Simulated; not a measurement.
# SmBa2SbHg6, PBE: a self-consistent calculation at fixed positions

Program: an electronic-structure code (development build), plane waves with its own PAW datasets. The cell is a known structure type with other elements put in, at an estimated volume. It was generated, and needn't be a real material.

## Input

Lengths are in Å, energies in eV and positions fractional. Keys for the starting density, mixing and convergence are left out.

```yaml
crystal:
  lattice:
    - [0.0, 5.06183607, 5.06183607]
    - [5.06183607, 0.0, 5.06183607]
    - [5.06183607, 5.06183607, 0.0]
  atoms:
    - { symbol: Sm, position: [0.5, 0.5, 0.5], spin: 5.0 }
    - { symbol: Ba, position: [0.25, 0.25, 0.25] }
    - { symbol: Ba, position: [0.75, 0.75, 0.75] }
    - { symbol: Sb, position: [0.0, 0.0, 0.0] }
    - { symbol: Hg, position: [0.765, 0.235, 0.235] }
    - { symbol: Hg, position: [0.235, 0.765, 0.235] }
    - { symbol: Hg, position: [0.235, 0.765, 0.765] }
    - { symbol: Hg, position: [0.765, 0.235, 0.765] }
    - { symbol: Hg, position: [0.235, 0.235, 0.765] }
    - { symbol: Hg, position: [0.765, 0.765, 0.235] }
kpoints:
  mp_grid: { grid: [3, 3, 3], shift: [0.0, 0.0, 0.0] }
magnetization:
  spin_polarized: true
scf:
  occupations: { method: fermi_dirac }
hamiltonian:
  pseudopotentials: { kind: paw }
  xc: pbe
basis:
  ecutwfc: 420
```

## Result

- Free energy: -109502.2039 eV per cell, -10950.2204 eV per atom (its zero depends on the PAW datasets)
- Energy extrapolated to zero smearing: -109501.9689 eV per cell
- Valence electrons: 171
- k-points at the start of the run: 14 (the crystal's symmetry wasn't imposed)
- Spin: collinear
- Total spin moment of the cell: about 5.6 μB

Electrons near each atom are the smooth valence density's integral over a sphere (radii in Å: Sm 1.40, Ba 1.40, Sb 1.40, Hg 1.40). The spheres may overlap, only waves up to 11 Å⁻¹ are summed, and the values aren't ionic charges. The spin moments are the program's own, from other spheres that don't overlap.

| Atom | Electrons | Spin moment, μB |
|---|---|---|
| Sm 1 | 14.23 | 5.29 |
| Ba 2 | 7.37 | 0.00 |
| Ba 3 | 7.37 | 0.00 |
| Sb 4 | 14.38 | 0.00 |
| Hg 5 | 18.92 | 0.00 |
| Hg 6 | 18.92 | 0.00 |
| Hg 7 | 18.92 | 0.00 |
| Hg 8 | 18.92 | 0.00 |
| Hg 9 | 18.92 | 0.00 |
| Hg 10 | 18.92 | 0.00 |

Long-wave Fourier components of the smooth valence density, as its integral over the cell times exp(-iG·r), in electrons:

| h k l | d, Å | Re | Im |
|---|---|---|---|
| 0 0 1 | 5.845 | 9.21 | 0.00 |
| 0 1 0 | 5.845 | 9.21 | 0.00 |
| 1 0 0 | 5.845 | 9.21 | 0.00 |
| 1 1 1 | 5.845 | 9.21 | 0.00 |
| 0 1 1 | 5.062 | 45.7 | 0.00 |
| 1 0 1 | 5.062 | 45.7 | 0.00 |
| 1 1 0 | 5.062 | 45.7 | 0.00 |
| 0 1 -1 | 3.579 | 1.82 | 0.00 |
| 1 0 -1 | 3.579 | 1.82 | 0.00 |
| 1 1 2 | 3.579 | 1.82 | 0.00 |
| 1 2 1 | 3.579 | 1.82 | 0.00 |
| 1 -1 0 | 3.579 | 1.82 | 0.00 |
| 2 1 1 | 3.579 | 1.82 | 0.00 |
| 1 2 2 | 3.052 | -2.08 | 0.00 |

This state isn't known to be the ground state. An open f shell has many self-consistent states, and a run often ends in a higher one.
